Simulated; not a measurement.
# Li4O8Mn2Si2, a composed functional: a self-consistent calculation at fixed positions

Program: an electronic-structure code (development build), plane waves with its own PAW datasets. The cell is a crystal's, with a point defect. It was generated, and needn't be a real material.

## Input

Lengths are in Å, energies in eV and positions fractional. Keys for the starting density, mixing and convergence are left out.

```yaml
crystal:
  lattice:
    - [6.408551, 0.037281, 0.018602]
    - [0.031697, 5.518416, -0.052458]
    - [0.014639, -0.048557, 5.08085]
  atoms:
    - { symbol: Li, position: [0.743997, 0.836015, 0.986738] }
    - { symbol: Li, position: [0.759272, 0.16421, 0.49741] }
    - { symbol: O, position: [0.248225, 0.822537, 0.997618] }
    - { symbol: Li, position: [0.267099, 0.179761, 0.507476] }
    - { symbol: Mn, position: [0.490386, 0.327755, 0.982949] }
    - { symbol: Mn, position: [0.00368, 0.675885, 0.490384] }
    - { symbol: Si, position: [0.99519, 0.321382, 0.981082] }
    - { symbol: Si, position: [0.49443, 0.684854, 0.503277] }
    - { symbol: Li, position: [0.496255, 0.671776, 0.142454] }
    - { symbol: O, position: [0.996761, 0.320059, 0.667332] }
    - { symbol: O, position: [0.49772, 0.38917, 0.586565] }
    - { symbol: O, position: [0.009313, 0.606075, 0.097907] }
    - { symbol: O, position: [0.77719, 0.169078, 0.101937] }
    - { symbol: O, position: [0.707517, 0.817558, 0.601326] }
    - { symbol: O, position: [0.219124, 0.174104, 0.106561] }
    - { symbol: O, position: [0.289001, 0.825609, 0.599569] }
kpoints:
  mp_grid: { grid: [3, 3, 4], shift: [0.5, 0.5, 0.0] }
magnetization:
  spin_polarized: false
scf:
  occupations: { method: fermi_dirac }
  lower_state_search: "off"
hamiltonian:
  pseudopotentials: { kind: paw }
  xc: { exchange: { slater: 0.86, pbe: 0.14 }, correlation: pbe }
basis:
  ecutwfc: 420
```

## Result

- Free energy: -14048.5147 eV per cell, -878.0322 eV per atom (its zero depends on the PAW datasets)
- Energy extrapolated to zero smearing: -14048.1375 eV per cell
- Valence electrons: 98
- k-points at the start of the run: 19
- Spin: not polarised

Electrons near each atom are the smooth valence density's integral over a sphere (radii in Å: Li 1.40, O 0.95, Mn 1.40, Si 1.40). The spheres may overlap, only waves up to 11 Å⁻¹ are summed, and the values aren't ionic charges.

| Atom | Electrons |
|---|---|
| Li 1 | 3.23 |
| Li 2 | 3.37 |
| O 3 | 5.27 |
| Li 4 | 3.42 |
| Mn 5 | 14.38 |
| Mn 6 | 14.26 |
| Si 7 | 6.28 |
| Si 8 | 6.27 |
| Li 9 | 4.01 |
| O 10 | 5.77 |
| O 11 | 5.69 |
| O 12 | 5.65 |
| O 13 | 5.66 |
| O 14 | 5.73 |
| O 15 | 5.59 |
| O 16 | 5.70 |

Long-wave Fourier components of the smooth valence density, as its integral over the cell times exp(-iG·r), in electrons:

| h k l | d, Å | Re | Im |
|---|---|---|---|
| 1 0 0 | 6.408 | 2.00 | -4.63 |
| 0 1 0 | 5.517 | -10.4 | 0.17 |
| 0 0 1 | 5.080 | 1.38 | 3.50 |
| 1 1 0 | 4.205 | 1.30 | 13.5 |
| 1 -1 0 | 4.157 | -3.83 | -14.1 |
| 1 0 1 | 3.993 | -12.2 | -7.19 |
| 1 0 -1 | 3.969 | -11.5 | 0.46 |
| 0 1 -1 | 3.773 | 1.75 | -17.8 |
| 0 1 1 | 3.702 | 1.68 | -19.9 |
| 1 1 -1 | 3.257 | 5.32 | -0.04 |
| 1 -1 1 | 3.247 | 1.77 | -0.26 |
| 1 1 1 | 3.223 | 10.6 | 1.40 |
| 2 0 0 | 3.204 | 12.4 | 0.97 |
| 1 -1 -1 | 3.189 | 6.10 | -3.12 |

This state isn't known to be the ground state.
